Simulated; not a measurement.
# Se4Cd4As6, r2SCAN: a self-consistent calculation at fixed positions

Program: an electronic-structure code (development build), plane waves with its own PAW datasets. The cell is a known structure type with other elements put in, at an estimated volume. It was generated, and needn't be a real material.

## Input

Lengths are in Å, energies in eV and positions fractional. Keys for the starting density, mixing and convergence are left out.

```yaml
crystal:
  lattice:
    - [0.0, 4.29221, 0.0]
    - [8.111939, -2.146105, 0.0]
    - [-0.943697, 2.146105, -9.638339]
  atoms:
    - { symbol: Se, position: [0.26893, 0.86953, 0.33167] }
    - { symbol: Se, position: [0.73107, 0.13047, 0.66833] }
    - { symbol: Se, position: [0.39225, 0.73694, 0.95244] }
    - { symbol: Se, position: [0.60775, 0.26306, 0.04756] }
    - { symbol: Cd, position: [0.04089, 0.76657, 0.68479] }
    - { symbol: Cd, position: [0.95911, 0.23343, 0.31521] }
    - { symbol: Cd, position: [0.41066, 0.47289, 0.65157] }
    - { symbol: Cd, position: [0.58934, 0.52711, 0.34843] }
    - { symbol: As, position: [0.0722, 0.02698, 0.88258] }
    - { symbol: As, position: [0.9278, 0.97302, 0.11742] }
    - { symbol: As, position: [0.15243, 0.50454, 0.19968] }
    - { symbol: As, position: [0.84757, 0.49546, 0.80032] }
    - { symbol: As, position: [0.38406, 0.22939, 0.46127] }
    - { symbol: As, position: [0.61594, 0.77061, 0.53873] }
kpoints:
  mp_grid: { grid: [5, 3, 2], shift: [0.5, 0.5, 0.5] }
magnetization:
  spin_polarized: false
scf:
  occupations: { method: fermi_dirac }
  lower_state_search: "off"
hamiltonian:
  pseudopotentials: { kind: paw }
  xc: r2scan
basis:
  ecutwfc: 500
```

## Result

- Free energy: -84166.5581 eV per cell, -6011.8970 eV per atom (its zero depends on the PAW datasets)
- Energy extrapolated to zero smearing: -84166.4061 eV per cell
- Valence electrons: 234
- k-points at the start of the run: 15
- Spin: not polarised

Electrons near each atom are the smooth valence density's integral over a sphere (radii in Å: Se 1.40, Cd 1.40, As 1.40). The spheres may overlap, only waves up to 11 Å⁻¹ are summed, and the values aren't ionic charges.

| Atom | Electrons |
|---|---|
| Se 1 | 14.70 |
| Se 2 | 14.70 |
| Se 3 | 14.68 |
| Se 4 | 14.68 |
| Cd 5 | 18.89 |
| Cd 6 | 18.89 |
| Cd 7 | 18.91 |
| Cd 8 | 18.91 |
| As 9 | 13.79 |
| As 10 | 13.79 |
| As 11 | 13.93 |
| As 12 | 13.93 |
| As 13 | 14.05 |
| As 14 | 14.05 |

Long-wave Fourier components of the smooth valence density, as its integral over the cell times exp(-iG·r), in electrons:

| h k l | d, Å | Re | Im |
|---|---|---|---|
| 0 0 1 | 9.638 | -20.8 | 0.00 |
| 0 1 0 | 8.073 | -11.8 | 0.00 |
| 0 1 -1 | 6.509 | 35.7 | 0.00 |
| 0 1 1 | 5.912 | -5.58 | 0.00 |
| 0 0 2 | 4.819 | -21.2 | 0.00 |
| 0 1 -2 | 4.328 | 18.5 | 0.00 |
| 1 0 0 | 4.076 | -2.06 | 0.00 |
| 1 -1 1 | 4.076 | -2.06 | 0.00 |
| 0 2 0 | 4.037 | -5.18 | 0.00 |
| 1 0 1 | 4.035 | 11.3 | 0.00 |
| 1 -1 0 | 4.035 | 11.3 | 0.00 |
| 0 1 2 | 3.971 | 24.0 | 0.00 |
| 0 2 -1 | 3.860 | 6.33 | 0.00 |
| 0 2 1 | 3.600 | 27.4 | 0.00 |

This state isn't known to be the ground state.
